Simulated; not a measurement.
# U2O4, r2SCAN +U: a self-consistent calculation at fixed positions

Program: an electronic-structure code (development build), plane waves with its own PAW datasets. The cell is a known structure type with other elements put in, at an estimated volume. It was generated, and needn't be a real material.

## Input

Lengths are in Å, energies in eV and positions fractional. Keys for the starting density, mixing and convergence are left out.

```yaml
crystal:
  lattice:
    - [2.766652, 2.766652, 0.0]
    - [-2.766652, 2.766652, 0.0]
    - [0.0, 0.0, 5.53330401]
  atoms:
    - { symbol: U, position: [0.0, 0.0, 0.0], spin: 2.0 }
    - { symbol: U, position: [0.5, 0.5, 0.5], spin: 2.0 }
    - { symbol: O, position: [0.5, 0.0, 0.25] }
    - { symbol: O, position: [0.0, 0.5, 0.75] }
    - { symbol: O, position: [0.5, 0.0, 0.75] }
    - { symbol: O, position: [0.0, 0.5, 0.25] }
kpoints:
  mp_grid: { grid: [5, 5, 3], shift: [0.0, 0.0, 0.0] }
magnetization:
  spin_polarized: true
scf:
  occupations: { method: fermi_dirac, width: 0.0198 }
hamiltonian:
  pseudopotentials: { kind: paw }
  xc: r2scan
  hubbard:
    projectors: all-electron-ortho-atomic
    sites: [{ species: U, l: f, u_eff: 5.86 }]
basis:
  ecutwfc: 500
```

## Result

- Free energy: -30480.5935 eV per cell, -5080.0989 eV per atom (its zero depends on the PAW datasets)
- Energy extrapolated to zero smearing: -30480.5935 eV per cell
- Valence electrons: 52
- k-points at the start of the run: 38 (the crystal's symmetry wasn't imposed)
- Spin: collinear
- Total spin moment of the cell: about 4.0 μB

Electrons near each atom are the smooth valence density's integral over a sphere (radii in Å: U 1.40, O 0.95). The spheres may overlap, only waves up to 11 Å⁻¹ are summed, and the values aren't ionic charges. The spin moments are the program's own, from other spheres that don't overlap.

| Atom | Electrons | Spin moment, μB |
|---|---|---|
| U 1 | 10.73 | 1.76 |
| U 2 | 10.73 | 1.76 |
| O 3 | 5.78 | -0.01 |
| O 4 | 5.78 | -0.01 |
| O 5 | 5.78 | -0.01 |
| O 6 | 5.78 | -0.01 |

Long-wave Fourier components of the smooth valence density, as the integral over the cell of the density times exp(-iG·r), in electrons:

| h k l | d, Å | Re | Im |
|---|---|---|---|
| 0 1 1 | 3.195 | 12.0 | 0.00 |
| 0 1 -1 | 3.195 | 12.0 | 0.00 |
| 1 0 1 | 3.195 | 12.0 | 0.00 |
| 1 0 -1 | 3.195 | 12.0 | 0.00 |
| 0 0 2 | 2.767 | -7.97 | 0.00 |
| 1 1 0 | 2.767 | -7.97 | 0.00 |
| 1 -1 0 | 2.767 | -7.97 | 0.00 |
| 1 1 1 | 2.475 | -0.04 | 0.00 |
| 1 1 -1 | 2.475 | 0.02 | 0.00 |
| 1 -1 1 | 2.475 | 0.04 | 0.00 |
| 1 -1 -1 | 2.475 | -0.02 | 0.00 |
| 0 1 2 | 2.259 | -0.06 | 0.00 |
| 0 1 -2 | 2.259 | 0.06 | 0.00 |
| 1 1 2 | 1.956 | 15.6 | 0.00 |

This state isn't known to be the ground state. An open f shell has many self-consistent states, and a run often ends in a higher one.
